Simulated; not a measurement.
# FZr, PBE: a self-consistent calculation at fixed positions

Program: an electronic-structure code (development build), plane waves with its own PAW datasets. The cell is a known structure type with other elements put in, then strained and with its atoms displaced. It was generated, and needn't be a real material.

## Input

Lengths are in Å, energies in eV and positions fractional. Keys for the starting density, mixing and convergence are left out.

```yaml
crystal:
  lattice:
    - [3.13844, -0.000304, -0.000376]
    - [-1.569483, 2.718107, 0.000455]
    - [-0.000387, 0.000316, 3.221897]
  atoms:
    - { symbol: F, position: [0.009726, 0.006749, 0.022102] }
    - { symbol: Zr, position: [0.316562, 0.668986, 0.504058] }
kpoints:
  mp_grid: { grid: [7, 7, 6], shift: [0.0, 0.0, 0.0] }
magnetization:
  spin_polarized: false
scf:
  occupations: { method: fermi_dirac }
  lower_state_search: "off"
hamiltonian:
  pseudopotentials: { kind: paw }
  xc: pbe
basis:
  ecutwfc: 420
```

## Result

- Free energy: -4991.8280 eV per cell, -2495.9140 eV per atom (its zero depends on the PAW datasets)
- Energy extrapolated to zero smearing: -4991.7881 eV per cell
- Valence electrons: 19
- k-points at the start of the run: 148
- Spin: not polarised

Electrons near each atom are the smooth valence density's integral over a sphere (radii in Å: F 0.96, Zr 1.40). The spheres may overlap, only waves up to 11 Å⁻¹ are summed, and the values aren't ionic charges.

| Atom | Electrons |
|---|---|
| F 1 | 6.73 |
| Zr 2 | 10.19 |

Long-wave Fourier components of the smooth valence density, as its integral over the cell times exp(-iG·r), in electrons:

| h k l | d, Å | Re | Im |
|---|---|---|---|
| 0 0 1 | 3.222 | -1.11 | -0.60 |
| 1 -1 0 | 2.718 | 1.86 | 4.00 |
| 0 1 0 | 2.718 | 2.44 | 4.27 |
| 1 0 0 | 2.718 | 2.87 | -5.01 |
| 1 -1 -1 | 2.078 | 6.26 | -2.13 |
| 0 1 1 | 2.078 | 5.71 | -3.72 |
| 1 0 -1 | 2.078 | 5.49 | 3.43 |
| 0 1 -1 | 2.077 | 5.90 | -2.49 |
| 1 -1 1 | 2.077 | 6.10 | -3.37 |
| 1 0 1 | 2.077 | 5.56 | 2.21 |
| 0 0 2 | 1.611 | 4.93 | -0.94 |
| 1 -2 0 | 1.569 | 4.59 | 0.30 |
| 2 -1 0 | 1.569 | 4.56 | 0.15 |
| 1 1 0 | 1.569 | 4.58 | -0.14 |

This state isn't known to be the ground state.
